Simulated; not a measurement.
# P8Pa6, PBEsol: a self-consistent calculation at fixed positions

Program: an electronic-structure code (development build), plane waves with its own PAW datasets. The cell matches entry 1539336 of the Crystallography Open Database, at 0.974 times its volume per atom. It carries a charge of -1 e.

## Input

Lengths are in Å, energies in eV and positions fractional. Keys for the starting density, mixing and convergence are left out.

```yaml
crystal:
  lattice:
    - [-4.084901, 4.084901, 4.084901]
    - [4.084901, -4.084901, 4.084901]
    - [4.084901, 4.084901, -4.084901]
  atoms:
    - { symbol: P, position: [0.166, 0.166, 0.166] }
    - { symbol: P, position: [0.834, 0.5, 0.0] }
    - { symbol: P, position: [0.5, 0.0, 0.334] }
    - { symbol: P, position: [0.0, 0.834, 0.5] }
    - { symbol: P, position: [0.334, 0.5, 0.0] }
    - { symbol: P, position: [0.666, 0.666, 0.666] }
    - { symbol: P, position: [0.0, 0.334, 0.5] }
    - { symbol: P, position: [0.5, 0.0, 0.834] }
    - { symbol: Pa, position: [0.25, 0.625, 0.375] }
    - { symbol: Pa, position: [0.375, 0.25, 0.625] }
    - { symbol: Pa, position: [0.75, 0.875, 0.125] }
    - { symbol: Pa, position: [0.125, 0.75, 0.875] }
    - { symbol: Pa, position: [0.625, 0.375, 0.25] }
    - { symbol: Pa, position: [0.875, 0.125, 0.75] }
kpoints:
  mp_grid: { grid: [3, 3, 3], shift: [0.0, 0.0, 0.0] }
magnetization:
  spin_polarized: false
scf:
  occupations: { method: cold, width: 0.1466 }
  lower_state_search: "off"
hamiltonian:
  pseudopotentials: { kind: paw }
  xc: pbesol
total_charge: -1
basis:
  ecutwfc: 420
```

## Result

- Free energy: -86724.0235 eV per cell, -6194.5731 eV per atom (its zero depends on the PAW datasets)
- Energy extrapolated to zero smearing: -86724.0053 eV per cell
- Valence electrons: 119
- k-points at the start of the run: 4
- Spin: not polarised

Electrons near each atom are the smooth valence density's integral over a sphere (radii in Å: P 1.39, Pa 1.40). The spheres may overlap, only waves up to 11 Å⁻¹ are summed, and the values aren't ionic charges.

| Atom | Electrons |
|---|---|
| P 1 | 4.86 |
| P 2 | 4.86 |
| P 3 | 4.86 |
| P 4 | 4.86 |
| P 5 | 4.86 |
| P 6 | 4.86 |
| P 7 | 4.86 |
| P 8 | 4.86 |
| Pa 9 | 9.86 |
| Pa 10 | 9.86 |
| Pa 11 | 9.86 |
| Pa 12 | 9.86 |
| Pa 13 | 9.86 |
| Pa 14 | 9.86 |

Long-wave Fourier components of the smooth valence density, as the integral over the cell of the density times exp(-iG·r), in electrons:

| h k l | d, Å | Re | Im |
|---|---|---|---|
| 0 1 1 | 3.335 | 4.53 | 11.9 |
| 0 1 -2 | 3.335 | 4.53 | 11.9 |
| 0 2 -1 | 3.335 | -4.53 | 11.9 |
| 1 0 1 | 3.335 | 4.53 | 11.9 |
| 1 0 -2 | 3.335 | -4.53 | -11.9 |
| 1 1 0 | 3.335 | 4.53 | 11.9 |
| 1 1 -2 | 3.335 | -4.53 | -11.9 |
| 1 -2 0 | 3.335 | 4.53 | 11.9 |
| 1 -2 1 | 3.335 | -4.53 | -11.9 |
| 2 0 -1 | 3.335 | 4.53 | -11.9 |
| 2 -1 0 | 3.335 | -4.53 | 11.9 |
| 2 -1 -1 | 3.335 | -4.53 | 11.9 |
| 0 0 2 | 2.889 | -5.25 | 0.00 |
| 0 2 0 | 2.889 | -5.25 | 0.00 |

This state isn't known to be the ground state.
